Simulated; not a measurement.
# Ti2O6Ba2, PBE +U: a self-consistent calculation at fixed positions

Program: an electronic-structure code (development build), plane waves with its own PAW datasets. The cell matches entry 1525437 of the Crystallography Open Database, at 0.972 times its volume per atom.

## Input

Lengths are in Å, energies in eV and positions fractional. Keys for the starting density, mixing and convergence are left out.

```yaml
crystal:
  lattice:
    - [3.95429618, 0.0, 0.0]
    - [0.0, 7.90859236, 0.0]
    - [0.0, 0.0, 3.98748394]
  atoms:
    - { symbol: Ti, position: [0.5, 0.25, 0.51], spin: 1.0 }
    - { symbol: Ti, position: [0.5, 0.75, 0.51], spin: 1.0 }
    - { symbol: O, position: [0.5, 0.0, 0.479] }
    - { symbol: O, position: [0.5, 0.5, 0.479] }
    - { symbol: O, position: [0.0, 0.25, 0.479] }
    - { symbol: O, position: [0.0, 0.75, 0.479] }
    - { symbol: O, position: [0.5, 0.25, 0.978] }
    - { symbol: O, position: [0.5, 0.75, 0.978] }
    - { symbol: Ba, position: [0.0, 0.0, 0.0] }
    - { symbol: Ba, position: [0.0, 0.5, 0.0] }
kpoints:
  mp_grid: { grid: [5, 3, 5], shift: [0.5, 0.5, 0.0] }
magnetization:
  spin_polarized: true
scf:
  occupations: { method: fermi_dirac }
  lower_state_search: "off"
hamiltonian:
  pseudopotentials: { kind: paw }
  xc: pbe
  hubbard: { projectors: atomic, sites: [{ species: Ti, l: d, u_eff: 2.04 }] }
basis:
  ecutwfc: 420
```

## Result

- Free energy: -20314.3365 eV per cell, -2031.4337 eV per atom (its zero depends on the PAW datasets)
- Energy extrapolated to zero smearing: -20314.3365 eV per cell
- Valence electrons: 80
- k-points at the start of the run: 18
- Spin: collinear, with every site's spin moment under 0.01 μB

Electrons near each atom are the smooth valence density's integral over a sphere (radii in Å: Ti 1.40, O 0.95, Ba 1.40). The spheres may overlap, only waves up to 11 Å⁻¹ are summed, and the values aren't ionic charges.

| Atom | Electrons |
|---|---|
| Ti 1 | 11.88 |
| Ti 2 | 11.88 |
| O 3 | 5.73 |
| O 4 | 5.73 |
| O 5 | 5.73 |
| O 6 | 5.73 |
| O 7 | 5.74 |
| O 8 | 5.74 |
| Ba 9 | 7.47 |
| Ba 10 | 7.47 |

Long-wave Fourier components of the smooth valence density, as its integral over the cell times exp(-iG·r), in electrons:

| h k l | d, Å | Re | Im |
|---|---|---|---|
| 0 0 1 | 3.987 | -16.9 | -0.18 |
| 0 2 0 | 3.954 | -17.0 | 0.00 |
| 1 0 0 | 3.954 | -17.0 | 0.00 |
| 0 2 1 | 2.808 | 11.0 | -2.09 |
| 0 2 -1 | 2.808 | 11.0 | 2.09 |
| 1 0 1 | 2.808 | 11.0 | -2.09 |
| 1 0 -1 | 2.808 | 11.0 | 2.09 |
| 1 2 0 | 2.796 | 10.8 | 0.00 |
| 1 -2 0 | 2.796 | 10.8 | 0.00 |
| 1 2 1 | 2.289 | 13.7 | 3.64 |
| 1 2 -1 | 2.289 | 13.7 | -3.64 |
| 1 -2 1 | 2.289 | 13.7 | 3.64 |
| 1 -2 -1 | 2.289 | 13.7 | -3.64 |
| 0 0 2 | 1.994 | 28.8 | 3.70 |

This state isn't known to be the ground state.
